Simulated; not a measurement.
# LaAu2Ge2, r2SCAN: a self-consistent calculation at fixed positions

Program: an electronic-structure code (development build), plane waves with its own PAW datasets. The cell is a known structure type with other elements put in, at an estimated volume. It was generated, and needn't be a real material.

## Input

Lengths are in Å, energies in eV and positions fractional. Keys for the starting density, mixing and convergence are left out.

```yaml
crystal:
  lattice:
    - [0.0, 4.481416, 0.0]
    - [4.481416, 0.0, 0.0]
    - [2.240708, 2.240708, -5.174367]
  atoms:
    - { symbol: La, position: [0.0, 0.0, 0.0] }
    - { symbol: Au, position: [0.75, 0.25, 0.5] }
    - { symbol: Au, position: [0.25, 0.75, 0.5] }
    - { symbol: Ge, position: [0.379, 0.379, 0.242] }
    - { symbol: Ge, position: [0.621, 0.621, 0.758] }
kpoints:
  mp_grid: { grid: [5, 5, 4], shift: [0.5, 0.5, 0.0] }
magnetization:
  spin_polarized: false
scf:
  occupations: { method: fermi_dirac }
  lower_state_search: "off"
hamiltonian:
  pseudopotentials: { kind: paw }
  xc: r2scan
basis:
  ecutwfc: 500
```

## Result

- Free energy: -41200.6886 eV per cell, -8240.1377 eV per atom (its zero depends on the PAW datasets)
- Energy extrapolated to zero smearing: -41200.6554 eV per cell
- Valence electrons: 77
- k-points at the start of the run: 33
- Spin: not polarised

Electrons near each atom are the smooth valence density's integral over a sphere (radii in Å: La 1.40, Au 1.40, Ge 1.40). The spheres may overlap, only waves up to 11 Å⁻¹ are summed, and the values aren't ionic charges.

| Atom | Electrons |
|---|---|
| La 1 | 8.06 |
| Au 2 | 18.06 |
| Au 3 | 18.06 |
| Ge 4 | 13.15 |
| Ge 5 | 13.15 |

Long-wave Fourier components of the smooth valence density, as its integral over the cell times exp(-iG·r), in electrons:

| h k l | d, Å | Re | Im |
|---|---|---|---|
| 0 0 1 | 5.174 | -23.3 | 0.00 |
| 0 1 0 | 4.112 | -10.3 | 0.00 |
| 0 1 1 | 4.112 | -10.3 | 0.00 |
| 1 0 0 | 4.112 | -10.3 | 0.00 |
| 1 0 1 | 4.112 | -10.3 | 0.00 |
| 1 1 1 | 3.169 | -0.42 | 0.00 |
| 1 -1 0 | 3.169 | -0.43 | 0.00 |
| 0 1 2 | 2.733 | 15.2 | 0.00 |
| 0 1 -1 | 2.733 | 15.2 | 0.00 |
| 1 0 2 | 2.733 | 15.2 | 0.00 |
| 1 0 -1 | 2.733 | 15.2 | 0.00 |
| 1 1 0 | 2.702 | 25.4 | 0.00 |
| 1 1 2 | 2.702 | 25.4 | 0.00 |
| 1 -1 1 | 2.702 | 25.4 | 0.00 |

This state isn't known to be the ground state.
